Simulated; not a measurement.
# AgSm, PBE: a self-consistent calculation at fixed positions

Program: an electronic-structure code (development build), plane waves with its own PAW datasets. The cell is strained, with displaced atoms. It was generated, and needn't be a real material.

## Input

Lengths are in Å, energies in eV and positions fractional. Keys for the starting density, mixing and convergence are left out.

```yaml
crystal:
  lattice:
    - [3.67994, 0.035131, -0.025144]
    - [0.035131, 3.710502, -0.042425]
    - [-0.025144, -0.042425, 3.75018]
  atoms:
    - { symbol: Ag, position: [0.015694, 0.005607, 0.957654] }
    - { symbol: Sm, position: [0.512377, 0.533735, 0.513117] }
kpoints:
  mp_grid: { grid: [5, 5, 5], shift: [0.5, 0.0, 0.0] }
magnetization:
  spin_polarized: true
scf:
  occupations: { method: fermi_dirac }
hamiltonian:
  pseudopotentials: { kind: paw }
  xc: pbe
basis:
  ecutwfc: 420
```

## Result

- Free energy: -15835.6702 eV per cell, -7917.8351 eV per atom (its zero depends on the PAW datasets)
- Energy extrapolated to zero smearing: -15835.5507 eV per cell
- Valence electrons: 35
- k-points at the start of the run: 63
- Spin: collinear
- Total spin moment of the cell: about 6.1 μB

Electrons near each atom are the smooth valence density's integral over a sphere (radii in Å: Ag 1.40, Sm 1.40). The spheres may overlap, only waves up to 11 Å⁻¹ are summed, and the values aren't ionic charges. The spin moments are the program's own, from other spheres that don't overlap.

| Atom | Electrons | Spin moment, μB |
|---|---|---|
| Ag 1 | 18.11 | 0.04 |
| Sm 2 | 13.76 | 5.68 |

Long-wave Fourier components of the smooth valence density, as its integral over the cell times exp(-iG·r), in electrons:

| h k l | d, Å | Re | Im |
|---|---|---|---|
| 0 0 1 | 3.749 | 3.54 | 4.69 |
| 0 1 0 | 3.709 | 4.25 | 1.69 |
| 1 0 0 | 3.679 | 4.00 | -0.61 |
| 0 1 -1 | 2.667 | 18.6 | -4.41 |
| 1 0 -1 | 2.643 | 18.3 | -4.03 |
| 1 1 0 | 2.637 | 18.6 | -3.70 |
| 1 0 1 | 2.609 | 18.5 | 0.67 |
| 0 1 1 | 2.608 | 18.2 | 0.39 |
| 1 -1 0 | 2.588 | 18.6 | 0.29 |
| 1 1 -1 | 2.183 | 2.60 | -2.36 |
| 1 -1 1 | 2.136 | 2.98 | 1.51 |
| 1 1 1 | 2.131 | 3.47 | 3.32 |
| 1 -1 -1 | 2.123 | 2.79 | -4.15 |
| 0 0 2 | 1.875 | 11.0 | 3.11 |

This state isn't known to be the ground state. An open f shell has many self-consistent states, and a run often ends in a higher one.
